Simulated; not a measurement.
# Na5HO6, PBE: a self-consistent calculation at fixed positions

Program: an electronic-structure code (development build), plane waves with its own PAW datasets. The cell is a known structure type with other elements put in, then strained and with its atoms displaced. It was generated, and needn't be a real material.

## Input

Lengths are in Å, energies in eV and positions fractional. Keys for the starting density, mixing and convergence are left out.

```yaml
crystal:
  lattice:
    - [2.791611, 4.307435, 0.035207]
    - [2.88904, -4.370901, 0.045592]
    - [1.933576, -0.016208, -5.0406]
  atoms:
    - { symbol: Na, position: [0.632107, 0.340594, 0.013493] }
    - { symbol: Na, position: [0.359171, 0.686344, 0.98062] }
    - { symbol: Na, position: [0.821914, 0.218538, 0.491896] }
    - { symbol: Na, position: [0.131583, 0.802841, 0.497566] }
    - { symbol: Na, position: [0.515758, 0.464193, 0.462044] }
    - { symbol: H, position: [0.025156, 0.997771, 0.050257] }
    - { symbol: O, position: [0.722278, 0.922709, 0.198725] }
    - { symbol: O, position: [0.08366, 0.36828, 0.785971] }
    - { symbol: O, position: [0.333421, 0.052134, 0.826391] }
    - { symbol: O, position: [0.939222, 0.650637, 0.20404] }
    - { symbol: O, position: [0.823706, 0.824314, 0.808457] }
    - { symbol: O, position: [0.218805, 0.21752, 0.23159] }
kpoints:
  mp_grid: { grid: [4, 4, 4], shift: [0.0, 0.5, 0.5] }
magnetization:
  spin_polarized: false
scf:
  occupations: { method: fermi_dirac }
  lower_state_search: "off"
hamiltonian:
  pseudopotentials: { kind: paw }
  xc: pbe
basis:
  ecutwfc: 420
```

## Result

- Free energy: -10838.9418 eV per cell, -903.2451 eV per atom (its zero depends on the PAW datasets)
- Energy extrapolated to zero smearing: -10838.6476 eV per cell
- Valence electrons: 82
- k-points at the start of the run: 32
- Spin: not polarised

Electrons near each atom are the smooth valence density's integral over a sphere (radii in Å: Na 1.40, H 0.66, O 0.95). The spheres may overlap, only waves up to 11 Å⁻¹ are summed, and the values aren't ionic charges.

| Atom | Electrons |
|---|---|
| Na 1 | 8.82 |
| Na 2 | 8.89 |
| Na 3 | 8.57 |
| Na 4 | 8.70 |
| Na 5 | 8.72 |
| H 6 | 0.43 |
| O 7 | 5.38 |
| O 8 | 5.37 |
| O 9 | 5.42 |
| O 10 | 5.48 |
| O 11 | 5.36 |
| O 12 | 5.48 |

Long-wave Fourier components of the smooth valence density, as its integral over the cell times exp(-iG·r), in electrons:

| h k l | d, Å | Re | Im |
|---|---|---|---|
| 0 0 1 | 5.068 | 2.73 | -2.87 |
| 0 1 0 | 4.587 | -3.42 | -0.75 |
| 1 0 0 | 4.499 | 1.06 | 0.93 |
| 1 -1 0 | 4.338 | 1.48 | -5.38 |
| 0 1 1 | 4.048 | -0.08 | 5.87 |
| 1 0 1 | 3.993 | -3.10 | -1.08 |
| 1 -1 1 | 3.299 | -2.90 | -1.69 |
| 1 -1 -1 | 3.292 | 1.90 | 6.47 |
| 0 1 -1 | 2.990 | -0.40 | 1.47 |
| 1 0 -1 | 2.962 | -12.3 | -2.06 |
| 1 1 1 | 2.789 | -6.49 | -2.61 |
| 1 1 0 | 2.666 | 12.0 | 4.06 |
| 1 -2 0 | 2.566 | -2.56 | 1.55 |
| 0 1 2 | 2.562 | -9.56 | -1.46 |

This state isn't known to be the ground state.
